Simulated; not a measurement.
# Cs4O12Ti4, PBE +U: a self-consistent calculation at fixed positions

Program: an electronic-structure code (development build), plane waves with its own PAW datasets. The cell is a known structure type with other elements put in, at an estimated volume. It was generated, and needn't be a real material.

## Input

Lengths are in Å, energies in eV and positions fractional. Keys for the starting density, mixing and convergence are left out.

```yaml
crystal:
  lattice:
    - [6.06214663, 0.0, 0.0]
    - [-3.03107331, 5.24997503, 0.0]
    - [0.0, 0.0, 10.23346524]
  atoms:
    - { symbol: Cs, position: [0.3333, 0.6667, 0.375] }
    - { symbol: Cs, position: [0.3333, 0.6667, 0.875] }
    - { symbol: Cs, position: [0.6666, 0.3333, 0.125] }
    - { symbol: Cs, position: [0.6666, 0.3333, 0.625] }
    - { symbol: O, position: [0.158, 0.316, 0.125] }
    - { symbol: O, position: [0.158, 0.316, 0.625] }
    - { symbol: O, position: [0.842, 0.158, 0.375] }
    - { symbol: O, position: [0.842, 0.158, 0.875] }
    - { symbol: O, position: [0.684, 0.842, 0.125] }
    - { symbol: O, position: [0.684, 0.842, 0.625] }
    - { symbol: O, position: [0.842, 0.684, 0.375] }
    - { symbol: O, position: [0.842, 0.684, 0.875] }
    - { symbol: O, position: [0.158, 0.842, 0.125] }
    - { symbol: O, position: [0.158, 0.842, 0.625] }
    - { symbol: O, position: [0.316, 0.158, 0.375] }
    - { symbol: O, position: [0.316, 0.158, 0.875] }
    - { symbol: Ti, position: [0.0, 0.0, 0.0] }
    - { symbol: Ti, position: [0.0, 0.0, 0.5] }
    - { symbol: Ti, position: [0.0, 0.0, 0.25] }
    - { symbol: Ti, position: [0.0, 0.0, 0.75] }
kpoints:
  mp_grid: { grid: [4, 4, 2], shift: [0.0, 0.0, 0.5] }
magnetization:
  spin_polarized: true
scf:
  occupations: { method: fermi_dirac }
hamiltonian:
  pseudopotentials: { kind: paw }
  xc: pbe
  hubbard:
    projectors: all-electron-ortho-atomic
    sites: [{ species: Ti, l: d, u: 6.77, j: 0.7 }]
basis:
  ecutwfc: 420
```

## Result

- Free energy: -39477.9649 eV per cell, -1973.8982 eV per atom (its zero depends on the PAW datasets)
- Energy extrapolated to zero smearing: -39477.7594 eV per cell
- Valence electrons: 156
- k-points at the start of the run: 7
- Spin: collinear
- Total spin moment of the cell: about 4.0 μB

Electrons near each atom are the smooth valence density's integral over a sphere (radii in Å: Cs 1.40, O 0.95, Ti 1.40). The spheres may overlap, only waves up to 11 Å⁻¹ are summed, and the values aren't ionic charges. The spin moments are the program's own, from other spheres that don't overlap.

| Atom | Electrons | Spin moment, μB |
|---|---|---|
| Cs 1 | 6.72 | 0.03 |
| Cs 2 | 6.72 | 0.03 |
| Cs 3 | 6.72 | 0.03 |
| Cs 4 | 6.72 | 0.03 |
| O 5 | 5.54 | 0.34 |
| O 6 | 5.54 | 0.34 |
| O 7 | 5.54 | 0.34 |
| O 8 | 5.54 | 0.34 |
| O 9 | 5.54 | 0.34 |
| O 10 | 5.54 | 0.34 |
| O 11 | 5.54 | 0.34 |
| O 12 | 5.54 | 0.34 |
| O 13 | 5.54 | 0.34 |
| O 14 | 5.54 | 0.34 |
| O 15 | 5.54 | 0.34 |
| O 16 | 5.54 | 0.34 |
| Ti 17 | 11.21 | -0.14 |
| Ti 18 | 11.21 | -0.14 |
| Ti 19 | 11.21 | -0.14 |
| Ti 20 | 11.21 | -0.14 |

Long-wave Fourier components of the smooth valence density, as its integral over the cell times exp(-iG·r), in electrons:

| h k l | d, Å | Re | Im |
|---|---|---|---|
| 0 1 0 | 5.250 | 41.5 | 0.00 |
| 1 0 0 | 5.250 | 41.5 | 0.00 |
| 1 -1 0 | 5.250 | 41.5 | 0.00 |
| 0 1 2 | 3.664 | 0.57 | 0.00 |
| 0 1 -2 | 3.664 | -0.57 | 0.00 |
| 1 0 2 | 3.664 | -0.58 | 0.00 |
| 1 0 -2 | 3.664 | 0.58 | 0.00 |
| 1 -1 2 | 3.664 | 0.58 | 0.00 |
| 1 -1 -2 | 3.664 | -0.58 | 0.00 |
| 1 1 0 | 3.031 | 23.4 | 0.00 |
| 1 -2 0 | 3.031 | 23.4 | 0.00 |
| 2 -1 0 | 3.031 | 23.4 | 0.01 |
| 0 2 0 | 2.625 | -2.76 | 0.00 |
| 2 0 0 | 2.625 | -2.75 | 0.00 |

This state isn't known to be the ground state.
